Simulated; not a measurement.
# Na6Nd2S4, a composed functional: a self-consistent calculation at fixed positions

Program: an electronic-structure code (development build), plane waves with its own PAW datasets. The cell is a known structure type with other elements put in, then strained and with its atoms displaced. It was generated, and needn't be a real material.

## Input

Lengths are in Å, energies in eV and positions fractional. Keys for the starting density, mixing and convergence are left out.

```yaml
crystal:
  lattice:
    - [-0.15688, 0.044754, 6.557152]
    - [7.278239, -0.03625, -0.174847]
    - [3.682251, 7.126197, -3.317416]
  atoms:
    - { symbol: Na, position: [0.32639, 0.48164, 0.04452] }
    - { symbol: Na, position: [0.748471, 0.487241, 0.046585] }
    - { symbol: Nd, position: [0.226962, 0.008953, 0.993769] }
    - { symbol: Nd, position: [0.75121, 0.977269, 0.032993] }
    - { symbol: S, position: [0.09399, 0.11756, 0.173354] }
    - { symbol: S, position: [0.922286, 0.904684, 0.802219] }
    - { symbol: S, position: [0.433527, 0.230263, 0.827961] }
    - { symbol: S, position: [0.583058, 0.711454, 0.204598] }
    - { symbol: Na, position: [0.310544, 0.989885, 0.622544] }
    - { symbol: Na, position: [0.671972, 0.95698, 0.40387] }
    - { symbol: Na, position: [0.165468, 0.618878, 0.370739] }
    - { symbol: Na, position: [0.806232, 0.413304, 0.580159] }
kpoints:
  mp_grid: { grid: [3, 3, 3], shift: [0.0, 0.0, 0.0] }
magnetization:
  spin_polarized: false
scf:
  occupations: { method: cold, width: 0.114 }
  lower_state_search: "off"
hamiltonian:
  pseudopotentials: { kind: paw }
  xc: { exchange: { rpw86: 0.68, rpbe: 0.32 }, correlation: lyp }
basis:
  ecutwfc: 420
```

## Result

- Free energy: -27363.0742 eV per cell, -2280.2562 eV per atom (its zero depends on the PAW datasets)
- Energy extrapolated to zero smearing: -27363.0497 eV per cell
- Valence electrons: 106
- k-points at the start of the run: 14
- Spin: not polarised

Electrons near each atom are the smooth valence density's integral over a sphere (radii in Å: Na 1.40, Nd 1.40, S 1.32). The spheres may overlap, only waves up to 11 Å⁻¹ are summed, and the values aren't ionic charges.

| Atom | Electrons |
|---|---|
| Na 1 | 8.26 |
| Na 2 | 8.23 |
| Nd 3 | 12.03 |
| Nd 4 | 12.00 |
| S 5 | 5.52 |
| S 6 | 5.44 |
| S 7 | 5.62 |
| S 8 | 5.54 |
| Na 9 | 8.22 |
| Na 10 | 8.26 |
| Na 11 | 8.28 |
| Na 12 | 8.22 |

Long-wave Fourier components of the smooth valence density, as its integral over the cell times exp(-iG·r), in electrons:

| h k l | d, Å | Re | Im |
|---|---|---|---|
| 0 0 1 | 7.166 | 22.1 | -7.76 |
| 0 1 0 | 6.510 | 17.4 | 2.78 |
| 0 1 1 | 6.460 | 18.5 | 2.78 |
| 1 0 0 | 5.988 | -2.28 | 1.27 |
| 1 0 -1 | 5.928 | -5.13 | -2.54 |
| 1 -1 -1 | 4.987 | 3.24 | 0.81 |
| 1 1 0 | 4.755 | -2.00 | -3.08 |
| 1 -1 0 | 4.126 | 1.04 | -3.92 |
| 1 -1 -2 | 4.062 | 4.79 | 2.09 |
| 0 1 -1 | 4.010 | -4.76 | -10.5 |
| 0 1 2 | 3.976 | -7.52 | 1.36 |
| 1 1 1 | 3.969 | 11.3 | 1.59 |
| 1 1 -1 | 3.956 | 0.72 | 0.86 |
| 1 0 1 | 3.885 | 0.53 | -1.98 |

This state isn't known to be the ground state.
